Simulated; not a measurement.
# Ag3Ge3Er3, RPBE: a self-consistent calculation at fixed positions

Program: an electronic-structure code (development build), plane waves with its own PAW datasets. The cell is strained, with displaced atoms. It was generated, and needn't be a real material.

## Input

Lengths are in Å, energies in eV and positions fractional. Keys for the starting density, mixing and convergence are left out.

```yaml
crystal:
  lattice:
    - [3.629969, 6.223775, 0.014953]
    - [-3.190288, 5.969925, -0.121198]
    - [0.080294, -0.036175, 4.149741]
  atoms:
    - { symbol: Ag, position: [0.245749, 0.763267, 0.47049] }
    - { symbol: Ag, position: [0.767451, 0.983704, 0.521594] }
    - { symbol: Ag, position: [0.002168, 0.274938, 0.515341] }
    - { symbol: Ge, position: [0.972349, 0.997938, 0.028133] }
    - { symbol: Ge, position: [0.317484, 0.33633, 0.51739] }
    - { symbol: Ge, position: [0.664422, 0.63505, 0.477954] }
    - { symbol: Er, position: [0.579742, 0.406825, 0.994728] }
    - { symbol: Er, position: [0.441122, 0.983542, 0.029318] }
    - { symbol: Er, position: [0.999694, 0.618023, 0.980988] }
kpoints:
  mp_grid: { grid: [3, 3, 4], shift: [0.0, 0.5, 0.5] }
magnetization:
  spin_polarized: false
scf:
  occupations: { method: fermi_dirac }
  lower_state_search: "off"
hamiltonian:
  pseudopotentials: { kind: paw }
  xc: rpbe
basis:
  ecutwfc: 420
```

## Result

- Free energy: -71993.3336 eV per cell, -7999.2593 eV per atom (its zero depends on the PAW datasets)
- Energy extrapolated to zero smearing: -71992.5102 eV per cell
- Valence electrons: 165
- k-points at the start of the run: 18
- Spin: not polarised

Electrons near each atom are the smooth valence density's integral over a sphere (radii in Å: Ag 1.40, Ge 1.40, Er 1.40). The spheres may overlap, only waves up to 11 Å⁻¹ are summed, and the values aren't ionic charges.

| Atom | Electrons |
|---|---|
| Ag 1 | 18.26 |
| Ag 2 | 18.28 |
| Ag 3 | 18.28 |
| Ge 4 | 13.26 |
| Ge 5 | 13.18 |
| Ge 6 | 13.25 |
| Er 7 | 20.11 |
| Er 8 | 20.04 |
| Er 9 | 20.23 |

Long-wave Fourier components of the smooth valence density, as its integral over the cell times exp(-iG·r), in electrons:

| h k l | d, Å | Re | Im |
|---|---|---|---|
| 1 0 0 | 6.133 | 4.35 | 3.56 |
| 1 1 0 | 6.084 | 3.27 | 5.90 |
| 0 1 0 | 5.760 | 2.15 | 5.06 |
| 0 0 1 | 4.147 | -4.92 | -2.15 |
| 2 1 0 | 3.602 | -2.02 | 11.2 |
| 1 0 1 | 3.478 | -11.6 | 8.67 |
| 1 1 -1 | 3.458 | 3.57 | 11.8 |
| 0 1 -1 | 3.437 | -4.46 | 8.13 |
| 1 -1 0 | 3.401 | -1.22 | -2.18 |
| 1 1 1 | 3.396 | -7.04 | 5.59 |
| 1 0 -1 | 3.394 | -5.33 | 0.45 |
| 1 2 0 | 3.376 | -6.28 | 4.62 |
| 0 1 1 | 3.298 | 5.61 | -1.33 |
| 2 0 0 | 3.067 | 19.1 | 1.41 |

This state isn't known to be the ground state.
